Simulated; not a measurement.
# Co2Sb2S2, a composed functional: a self-consistent calculation at fixed positions

Program: an electronic-structure code (development build), plane waves with its own PAW datasets. The cell is strained, with displaced atoms. It was generated, and needn't be a real material.

## Input

Lengths are in Å, energies in eV and positions fractional. Keys for the starting density, mixing and convergence are left out.

```yaml
crystal:
  lattice:
    - [4.940506, -0.065463, 0.006915]
    - [-0.078615, 5.899105, 0.040755]
    - [0.00512, 0.025127, 3.589622]
  atoms:
    - { symbol: Co, position: [0.270499, 0.018677, 0.962702] }
    - { symbol: Co, position: [0.705932, 0.466695, 0.55743] }
    - { symbol: Sb, position: [0.031859, 0.370635, 0.00764] }
    - { symbol: Sb, position: [0.954617, 0.869933, 0.537803] }
    - { symbol: S, position: [0.420026, 0.655155, 0.895463] }
    - { symbol: S, position: [0.50872, 0.126395, 0.411518] }
kpoints:
  mp_grid: { grid: [2, 2, 3], shift: [0, 0, 0] }
magnetization:
  spin_polarized: false
scf:
  occupations: { method: fermi_dirac }
hamiltonian:
  pseudopotentials: { kind: paw }
  xc:
    exchange: hjs_pbesol
    correlation: pbesol
    exx: { coeff: 0.162, omega: 0.292 }
basis:
  ecutwfc: 420
```

## Result

The hybrid ran on the mesh above. Its free energy and density were then corrected to a 4×3×5 mesh, by adding the change that a PBEsol run showed between the two meshes.

- Free energy: -24821.7223 eV per cell, -4136.9537 eV per atom (its zero depends on the PAW datasets)
- Valence electrons: 76
- k-points at the start of the run: 8
- Spin: not polarised

Electrons near each atom are the smooth valence density's integral over a sphere (radii in Å: Co 1.39, Sb 1.40, S 1.32). The spheres may overlap, only waves up to 11 Å⁻¹ are summed, and the values aren't ionic charges.

| Atom | Electrons |
|---|---|
| Co 1 | 17.43 |
| Co 2 | 17.05 |
| Sb 3 | 13.25 |
| Sb 4 | 13.12 |
| S 5 | 5.42 |
| S 6 | 5.52 |

Long-wave Fourier components of the smooth valence density, as its integral over the cell times exp(-iG·r), in electrons:

| h k l | d, Å | Re | Im |
|---|---|---|---|
| 0 1 0 | 5.897 | 0.85 | -4.49 |
| 1 0 0 | 4.939 | 8.87 | -1.35 |
| 1 -1 0 | 3.837 | 1.96 | -23.3 |
| 1 1 0 | 3.738 | 0.13 | -21.6 |
| 0 0 1 | 3.589 | 0.62 | 10.2 |
| 0 1 1 | 3.085 | 6.23 | -10.2 |
| 0 1 -1 | 3.047 | 12.0 | -6.85 |
| 0 2 0 | 2.949 | 21.7 | 14.7 |
| 1 0 1 | 2.908 | 1.17 | -28.3 |
| 1 0 -1 | 2.899 | 3.62 | -28.3 |
| 1 -1 -1 | 2.630 | -16.4 | 9.78 |
| 1 -1 1 | 2.613 | -3.75 | 15.5 |
| 1 1 1 | 2.604 | -9.35 | -10.4 |
| 1 1 -1 | 2.575 | -20.7 | -18.5 |

This state isn't known to be the ground state.
